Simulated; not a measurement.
# Ag8Br4Cl4, PBE: a self-consistent calculation at fixed positions

Program: an electronic-structure code (development build), plane waves with its own PAW datasets. The cell is a known structure type with other elements put in, then strained and with its atoms displaced. It was generated, and needn't be a real material.

## Input

Lengths are in Å, energies in eV and positions fractional. Keys for the starting density, mixing and convergence are left out.

```yaml
crystal:
  lattice:
    - [9.617236, -0.083438, 0.028108]
    - [-0.040309, 4.548328, 0.089015]
    - [0.027461, 0.180016, 9.150216]
  atoms:
    - { symbol: Ag, position: [0.254064, 0.49019, 0.766403] }
    - { symbol: Ag, position: [0.74477, 0.508381, 0.22985] }
    - { symbol: Br, position: [0.248256, 0.011113, 0.988226] }
    - { symbol: Br, position: [0.752876, 0.001463, 0.022461] }
    - { symbol: Br, position: [0.25129, 0.004876, 0.484781] }
    - { symbol: Br, position: [0.74702, 0.00612, 0.51943] }
    - { symbol: Ag, position: [0.071237, 0.001956, 0.203811] }
    - { symbol: Ag, position: [0.422324, 0.008689, 0.200476] }
    - { symbol: Ag, position: [0.58028, 0.995603, 0.795739] }
    - { symbol: Ag, position: [0.925447, 0.003827, 0.788223] }
    - { symbol: Cl, position: [0.004814, 0.507341, 0.74094] }
    - { symbol: Cl, position: [0.49352, 0.505161, 0.751516] }
    - { symbol: Cl, position: [0.498489, 0.496501, 0.253604] }
    - { symbol: Cl, position: [0.004246, 0.51206, 0.257286] }
    - { symbol: Ag, position: [0.995649, 0.499696, 0.503061] }
    - { symbol: Ag, position: [0.500009, 0.499253, 0.500118] }
kpoints:
  mp_grid: { grid: [2, 4, 2], shift: [0.5, 0.0, 0.5] }
magnetization:
  spin_polarized: false
scf:
  occupations: { method: fermi_dirac }
  lower_state_search: "off"
hamiltonian:
  pseudopotentials: { kind: paw }
  xc: pbe
basis:
  ecutwfc: 420
```

## Result

- Free energy: -76178.7759 eV per cell, -4761.1735 eV per atom (its zero depends on the PAW datasets)
- Energy extrapolated to zero smearing: -76178.7759 eV per cell
- Valence electrons: 208
- k-points at the start of the run: 8
- Spin: not polarised

Electrons near each atom are the smooth valence density's integral over a sphere (radii in Å: Ag 1.40, Br 1.40, Cl 1.28). The spheres may overlap, only waves up to 11 Å⁻¹ are summed, and the values aren't ionic charges.

| Atom | Electrons |
|---|---|
| Ag 1 | 18.05 |
| Ag 2 | 17.97 |
| Br 3 | 6.13 |
| Br 4 | 6.08 |
| Br 5 | 6.02 |
| Br 6 | 6.02 |
| Ag 7 | 18.06 |
| Ag 8 | 18.04 |
| Ag 9 | 18.00 |
| Ag 10 | 18.00 |
| Cl 11 | 6.48 |
| Cl 12 | 6.44 |
| Cl 13 | 6.44 |
| Cl 14 | 6.43 |
| Ag 15 | 18.25 |
| Ag 16 | 18.14 |

Long-wave Fourier components of the smooth valence density, as its integral over the cell times exp(-iG·r), in electrons:

| h k l | d, Å | Re | Im |
|---|---|---|---|
| 1 0 0 | 9.616 | -0.42 | 0.36 |
| 0 0 1 | 9.145 | -12.7 | 0.50 |
| 1 0 1 | 6.648 | 2.85 | 0.03 |
| 1 0 -1 | 6.605 | -5.15 | -0.95 |
| 2 0 0 | 4.808 | 37.9 | 0.65 |
| 0 0 2 | 4.572 | -53.6 | -3.99 |
| 0 1 0 | 4.545 | -1.36 | -1.26 |
| 2 0 1 | 4.267 | -25.6 | -1.26 |
| 2 0 -1 | 4.244 | -23.7 | -0.66 |
| 1 0 2 | 4.140 | -4.62 | -1.65 |
| 1 -1 0 | 4.138 | 3.91 | 0.14 |
| 0 1 1 | 4.136 | 44.6 | -0.42 |
| 1 0 -2 | 4.119 | 3.62 | 1.53 |
| 1 1 0 | 4.081 | -0.96 | 1.04 |

This state isn't known to be the ground state.
